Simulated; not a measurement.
# LuGe6Fe6, PBE: a self-consistent calculation at fixed positions

Program: an electronic-structure code (development build), plane waves with its own PAW datasets. The cell is a known structure type with other elements put in, then strained and with its atoms displaced. It was generated, and needn't be a real material.

## Input

Lengths are in Å, energies in eV and positions fractional. Keys for the starting density, mixing and convergence are left out.

```yaml
crystal:
  lattice:
    - [5.12749, 0.0637, 0.054227]
    - [-2.508579, 4.346396, 0.03822]
    - [0.086492, 0.120327, 8.034899]
  atoms:
    - { symbol: Lu, position: [0.992951, 0.997597, 0.00677] }
    - { symbol: Ge, position: [0.338581, 0.678006, 0.510937] }
    - { symbol: Ge, position: [0.649786, 0.330095, 0.512139] }
    - { symbol: Ge, position: [0.334236, 0.663337, 0.007917] }
    - { symbol: Ge, position: [0.661365, 0.331885, 0.002703] }
    - { symbol: Ge, position: [0.989082, 0.980124, 0.350391] }
    - { symbol: Ge, position: [0.991823, 0.984147, 0.655117] }
    - { symbol: Fe, position: [0.51366, 0.008573, 0.250534] }
    - { symbol: Fe, position: [0.482521, 0.483037, 0.255416] }
    - { symbol: Fe, position: [0.024783, 0.522654, 0.249479] }
    - { symbol: Fe, position: [0.021932, 0.518373, 0.747728] }
    - { symbol: Fe, position: [0.500401, 0.493634, 0.756677] }
    - { symbol: Fe, position: [0.508429, 0.001787, 0.750325] }
kpoints:
  mp_grid: { grid: [4, 4, 3], shift: [0.5, 0.0, 0.5] }
magnetization:
  spin_polarized: false
scf:
  occupations: { method: cold, width: 0.0339 }
  lower_state_search: "off"
hamiltonian:
  pseudopotentials: { kind: paw }
  xc: pbe
basis:
  ecutwfc: 420
```

## Result

- Free energy: -67386.9635 eV per cell, -5183.6126 eV per atom (its zero depends on the PAW datasets)
- Energy extrapolated to zero smearing: -67386.9628 eV per cell
- Valence electrons: 205
- k-points at the start of the run: 24
- Spin: not polarised

Electrons near each atom are the smooth valence density's integral over a sphere (radii in Å: Lu 1.40, Ge 1.40, Fe 1.40). The spheres may overlap, only waves up to 11 Å⁻¹ are summed, and the values aren't ionic charges.

| Atom | Electrons |
|---|---|
| Lu 1 | 23.00 |
| Ge 2 | 13.27 |
| Ge 3 | 13.22 |
| Ge 4 | 13.38 |
| Ge 5 | 13.34 |
| Ge 6 | 13.12 |
| Ge 7 | 13.13 |
| Fe 8 | 16.07 |
| Fe 9 | 16.08 |
| Fe 10 | 16.02 |
| Fe 11 | 16.08 |
| Fe 12 | 16.13 |
| Fe 13 | 16.13 |

Long-wave Fourier components of the smooth valence density, as its integral over the cell times exp(-iG·r), in electrons:

| h k l | d, Å | Re | Im |
|---|---|---|---|
| 0 0 1 | 8.031 | 8.28 | 0.29 |
| 1 0 0 | 4.471 | -8.57 | -1.90 |
| 1 -1 0 | 4.376 | -5.63 | -0.31 |
| 0 1 0 | 4.376 | -5.66 | 3.61 |
| 0 0 2 | 4.016 | -22.5 | -4.49 |
| 1 0 1 | 3.963 | 6.16 | -0.73 |
| 0 1 1 | 3.891 | 5.47 | -2.60 |
| 1 0 -1 | 3.852 | 8.94 | 1.68 |
| 1 -1 1 | 3.848 | 7.87 | 0.81 |
| 1 -1 -1 | 3.838 | 6.36 | 2.86 |
| 0 1 -1 | 3.796 | 6.39 | -0.49 |
| 1 0 2 | 3.038 | 12.5 | 1.59 |
| 0 1 2 | 3.003 | 15.2 | -1.48 |
| 1 -1 2 | 2.963 | 15.7 | 2.24 |

This state isn't known to be the ground state.
